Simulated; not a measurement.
# Ga9Nb3, a composed functional +U: a self-consistent calculation at fixed positions

Program: an electronic-structure code (development build), plane waves with its own PAW datasets. The cell is a slab in vacuum. It was generated, and needn't be a real material.

## Input

Lengths are in Å, energies in eV and positions fractional. Keys for the starting density, mixing and convergence are left out.

```yaml
crystal:
  lattice:
    - [5.105542, 0.0, 0.0]
    - [-0.023257, -4.921187, 0.0]
    - [0.0, 0.0, 21.59044643]
  atoms:
    - { symbol: Ga, position: [0.253756, 0.152072, 0.39369265] }
    - { symbol: Ga, position: [0.764046, 0.424006, 0.50060141] }
    - { symbol: Ga, position: [0.27586, 0.703452, 0.60109619] }
    - { symbol: Ga, position: [0.504543, 0.644628, 0.39372031] }
    - { symbol: Ga, position: [0.031995, 0.960139, 0.49949896] }
    - { symbol: Ga, position: [0.527856, 0.183928, 0.6001186] }
    - { symbol: Ga, position: [0.011351, 0.657977, 0.39613938] }
    - { symbol: Ga, position: [0.519884, 0.919703, 0.50138143] }
    - { symbol: Ga, position: [0.049974, 0.219683, 0.60630735] }
    - { symbol: Nb, position: [0.739299, 0.145297, 0.40209737] }
    - { symbol: Nb, position: [0.247799, 0.438044, 0.50290036] }
    - { symbol: Nb, position: [0.775002, 0.707965, 0.60189122] }
kpoints:
  mp_grid: { grid: [4, 4, 1], shift: [0.0, 0.0, 0.0] }
magnetization:
  spin_polarized: false
scf:
  occupations: { method: fermi_dirac }
  lower_state_search: "off"
hamiltonian:
  pseudopotentials: { kind: paw }
  xc:
    exchange: { pbe: { weight: 1.0, kappa: 0.785, mu: 0.1525 } }
    correlation: pbe
  hubbard:
    projectors: all-electron-ortho-atomic
    sites: [{ species: Nb, l: d, u_eff: 3.28 }]
efield:
  axis: 3
  dipole_correction: true
  amplitude: -0.127
basis:
  ecutwfc: 420
```

## Result

- Free energy: -47272.7220 eV per cell, -3939.3935 eV per atom (its zero depends on the PAW datasets)
- Energy extrapolated to zero smearing: -47272.6319 eV per cell
- Valence electrons: 156
- k-points at the start of the run: 10
- Spin: not polarised

Electrons near each atom are the smooth valence density's integral over a sphere (radii in Å: Ga 1.40, Nb 1.40). The spheres may overlap, only waves up to 11 Å⁻¹ are summed, and the values aren't ionic charges.

| Atom | Electrons |
|---|---|
| Ga 1 | 12.30 |
| Ga 2 | 12.62 |
| Ga 3 | 12.44 |
| Ga 4 | 12.24 |
| Ga 5 | 12.53 |
| Ga 6 | 12.31 |
| Ga 7 | 12.21 |
| Ga 8 | 12.56 |
| Ga 9 | 12.29 |
| Nb 10 | 11.54 |
| Nb 11 | 11.70 |
| Nb 12 | 11.44 |

Eigenvalues of the Hubbard occupation matrices (for one spin):

- Nb 10 4d: 0.31 0.39 0.47 0.53 0.59
- Nb 11 4d: 0.33 0.44 0.47 0.55 0.59
- Nb 12 4d: 0.32 0.38 0.44 0.53 0.59

Long-wave Fourier components of the smooth valence density, as its integral over the cell times exp(-iG·r), in electrons:

| h k l | d, Å | Re | Im |
|---|---|---|---|
| 0 0 1 | 21.590 | -134 | 0.07 |
| 0 0 2 | 10.795 | 77.2 | -0.51 |
| 0 0 3 | 7.197 | -13.3 | 1.42 |
| 0 0 4 | 5.398 | -31.1 | -2.49 |
| 1 0 0 | 5.106 | -0.58 | -4.11 |
| 1 0 1 | 4.968 | 0.78 | 3.38 |
| 1 0 -1 | 4.968 | 0.08 | 2.27 |
| 0 1 0 | 4.921 | 1.72 | -0.55 |
| 0 1 1 | 4.798 | -0.07 | 1.39 |
| 0 1 -1 | 4.798 | -3.60 | -0.25 |
| 1 0 2 | 4.615 | -0.89 | 0.06 |
| 1 0 -2 | 4.615 | 0.94 | 0.80 |
| 0 1 2 | 4.478 | -0.49 | -1.78 |
| 0 1 -2 | 4.478 | 4.65 | 0.49 |

This state isn't known to be the ground state.
